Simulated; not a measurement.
# DyFe2Si2, PBE +U: a self-consistent calculation at fixed positions

Program: an electronic-structure code (development build), plane waves with its own PAW datasets. The cell is a known structure type with other elements put in, then strained and with its atoms displaced. It was generated, and needn't be a real material.

## Input

Lengths are in Å, energies in eV and positions fractional. Keys for the starting density, mixing and convergence are left out.

```yaml
crystal:
  lattice:
    - [-0.047539, 3.676134, -0.001227]
    - [3.696221, -0.047539, 0.033463]
    - [1.779682, 1.815935, -5.109549]
  atoms:
    - { symbol: Dy, position: [0.998771, 0.008927, 0.99792], spin: 5, spin_axis: [0.10753, -0.46468, -0.87893] }
    - { symbol: Fe, position: [0.759931, 0.245192, 0.493935], spin: 4, spin_axis: [0.31245, 0.25318, -0.91557] }
    - { symbol: Fe, position: [0.250265, 0.766823, 0.493862], spin: 4, spin_axis: [0.8344, -0.01437, -0.55098] }
    - { symbol: Si, position: [0.388428, 0.37591, 0.255794] }
    - { symbol: Si, position: [0.620462, 0.617584, 0.747491] }
kpoints:
  mp_grid: { grid: [5, 5, 4], shift: [0.5, 0.0, 0.5] }
magnetization:
  noncollinear: true
  spin_orbit: false
scf:
  occupations: { method: fermi_dirac }
hamiltonian:
  pseudopotentials: { kind: paw }
  xc: pbe
  hubbard:
    sites:
      - { species: Dy, l: f, u_eff: 3.63 }
      - { species: Fe, l: d, u_eff: 3.34 }
    projectors: all-electron-ortho-atomic
basis:
  ecutwfc: 420
```

## Result

- Free energy: -20834.4075 eV per cell, -4166.8815 eV per atom (its zero depends on the PAW datasets)
- Energy extrapolated to zero smearing: -20834.3727 eV per cell
- Valence electrons: 60
- k-points at the start of the run: 100
- Spin: spinor wavefunctions
- Total spin moment of the cell: about (2.9, -3.0, -8.7) μB

Electrons near each atom are the smooth valence density's integral over a sphere (radii in Å: Dy 1.40, Fe 1.40, Si 1.40). The spheres may overlap, only waves up to 11 Å⁻¹ are summed, and the values aren't ionic charges. The spin moments are the program's own, under a smooth weight round each atom that overlaps its neighbours', so an atom can show some of a neighbour's spin and they needn't add up to the total.

| Atom | Electrons | Spin moment (x, y, z), μB |
|---|---|---|
| Dy 1 | 17.95 | 1.48, -1.53, -4.41 |
| Fe 2 | 16.42 | 0.67, -0.70, -1.99 |
| Fe 3 | 16.41 | 0.67, -0.70, -2.00 |
| Si 4 | 4.22 | 0.01, -0.01, -0.04 |
| Si 5 | 4.09 | 0.01, -0.01, -0.02 |

Eigenvalues of the Hubbard occupation matrices (spin and orbital together):

- Dy 1 4f: 0.01 0.01 0.01 0.01 0.02 0.99 1.00 1.00 1.00 1.00 1.00 1.00 1.00 1.00
- Fe 2 3d: 0.22 0.35 0.38 0.61 0.70 0.92 0.92 0.93 0.94 0.94
- Fe 3 3d: 0.22 0.34 0.38 0.61 0.70 0.92 0.92 0.93 0.94 0.94

Long-wave Fourier components of the smooth valence density, as its integral over the cell times exp(-iG·r), in electrons:

| h k l | d, Å | Re | Im |
|---|---|---|---|
| 0 0 1 | 5.125 | -11.8 | -0.87 |
| 0 1 0 | 3.496 | 13.2 | -0.90 |
| 1 0 1 | 3.460 | 11.0 | 0.37 |
| 1 0 0 | 3.459 | 12.2 | 0.15 |
| 0 1 1 | 3.456 | 9.98 | -0.62 |
| 1 -1 0 | 2.640 | -8.40 | 0.52 |
| 1 1 1 | 2.573 | -8.49 | 0.24 |
| 0 0 2 | 2.562 | 30.2 | 1.91 |
| 0 1 -1 | 2.531 | 10.3 | -0.60 |
| 1 0 2 | 2.503 | 12.3 | 0.34 |
| 1 0 -1 | 2.502 | 10.9 | -0.03 |
| 0 1 2 | 2.487 | 12.9 | -0.27 |
| 1 -1 1 | 2.359 | 29.4 | 1.64 |
| 1 -1 -1 | 2.335 | 29.2 | -0.12 |

This state isn't known to be the ground state. An open f shell has many self-consistent states, and a run often ends in a higher one.
